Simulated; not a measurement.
# O5SmBaCo2, PBE +U: a self-consistent calculation at fixed positions

Program: an electronic-structure code (development build), plane waves with its own PAW datasets. The cell is a known structure type with other elements put in, at an estimated volume. It was generated, and needn't be a real material.

## Input

Lengths are in Å, energies in eV and positions fractional. Keys for the starting density, mixing and convergence are left out.

```yaml
crystal:
  lattice:
    - [3.944732, 0.0, 0.0]
    - [0.0, 3.914352, 0.0]
    - [0.0, 0.0, 7.502039]
  symmetry: { detect: false, time_reversal: true }
  atoms:
    - { symbol: O, position: [0.0, 0.0, 0.5] }
    - { symbol: O, position: [0.5, 0.0, 0.1971] }
    - { symbol: O, position: [0.5, 0.0, 0.8029] }
    - { symbol: O, position: [0.0, 0.5, 0.1982] }
    - { symbol: O, position: [0.0, 0.5, 0.8018] }
    - { symbol: Sm, position: [0.5, 0.5, 0.0], spin: 5.0 }
    - { symbol: Ba, position: [0.5, 0.5, 0.5] }
    - { symbol: Co, position: [0.0, 0.0, 0.2456], spin: -3.0 }
    - { symbol: Co, position: [0.0, 0.0, 0.7544], spin: 3.0 }
kpoints:
  mp_grid: { grid: [5, 5, 3], shift: [0.0, 0.0, 0.5] }
magnetization:
  spin_polarized: true
scf:
  occupations: { method: gaussian, width: 0.0745 }
  lower_state_search: "off"
hamiltonian:
  pseudopotentials: { kind: paw }
  xc: pbe
  hubbard:
    projectors: all-electron-ortho-atomic
    sites:
      - { l: p, u_eff: 0.0, site: 0 }
      - { l: p, u_eff: 0.0, site: 1 }
      - { l: p, u_eff: 0.0, site: 2 }
      - { l: p, u_eff: 0.0, site: 3 }
      - { l: p, u_eff: 0.0, site: 4 }
      - { l: f, u_eff: 5.36, site: 5 }
      - { l: d, u_eff: 3.8, site: 7 }
      - { l: d, u_eff: 3.8, site: 8 }
    v: [{ species: [Co, O], l: [d, p], v: 0.88, r_cut: 2.29 }]
basis:
  ecutwfc: 420
```

## Result

- Free energy: -27285.3172 eV per cell, -3031.7019 eV per atom (its zero depends on the PAW datasets)
- Energy extrapolated to zero smearing: -27285.3156 eV per cell
- Valence electrons: 90
- k-points at the start of the run: 38
- Spin: collinear
- Total spin moment of the cell: about 5.0 μB

Electrons near each atom are the smooth valence density's integral over a sphere (radii in Å: O 0.95, Sm 1.40, Ba 1.40, Co 1.39). The spheres may overlap, only waves up to 11 Å⁻¹ are summed, and the values aren't ionic charges. The spin moments are the program's own, from other spheres that don't overlap.

| Atom | Electrons | Spin moment, μB |
|---|---|---|
| O 1 | 5.71 | 0.00 |
| O 2 | 5.68 | -0.01 |
| O 3 | 5.68 | -0.04 |
| O 4 | 5.69 | -0.01 |
| O 5 | 5.69 | -0.03 |
| Sm 6 | 13.62 | 4.93 |
| Ba 7 | 7.40 | 0.00 |
| Co 8 | 17.03 | -2.05 |
| Co 9 | 17.03 | 2.05 |

Long-wave Fourier components of the smooth valence density, as its integral over the cell times exp(-iG·r), in electrons:

| h k l | d, Å | Re | Im |
|---|---|---|---|
| 0 0 1 | 7.502 | 8.44 | 0.00 |
| 1 0 0 | 3.945 | 17.0 | 0.00 |
| 0 1 0 | 3.914 | 17.0 | 0.00 |
| 0 0 2 | 3.751 | -23.1 | 0.00 |
| 1 0 1 | 3.491 | -9.76 | 0.00 |
| 1 0 -1 | 3.491 | -9.76 | 0.00 |
| 0 1 1 | 3.470 | -9.60 | -0.01 |
| 0 1 -1 | 3.470 | -9.60 | -0.01 |
| 1 1 0 | 2.779 | 21.9 | 0.00 |
| 1 -1 0 | 2.779 | 21.9 | 0.00 |
| 1 0 2 | 2.718 | -30.0 | 0.00 |
| 1 0 -2 | 2.718 | -30.1 | 0.00 |
| 0 1 2 | 2.708 | -29.8 | 0.00 |
| 0 1 -2 | 2.708 | -29.8 | 0.00 |

This state isn't known to be the ground state. An open f shell has many self-consistent states, and a run often ends in a higher one.
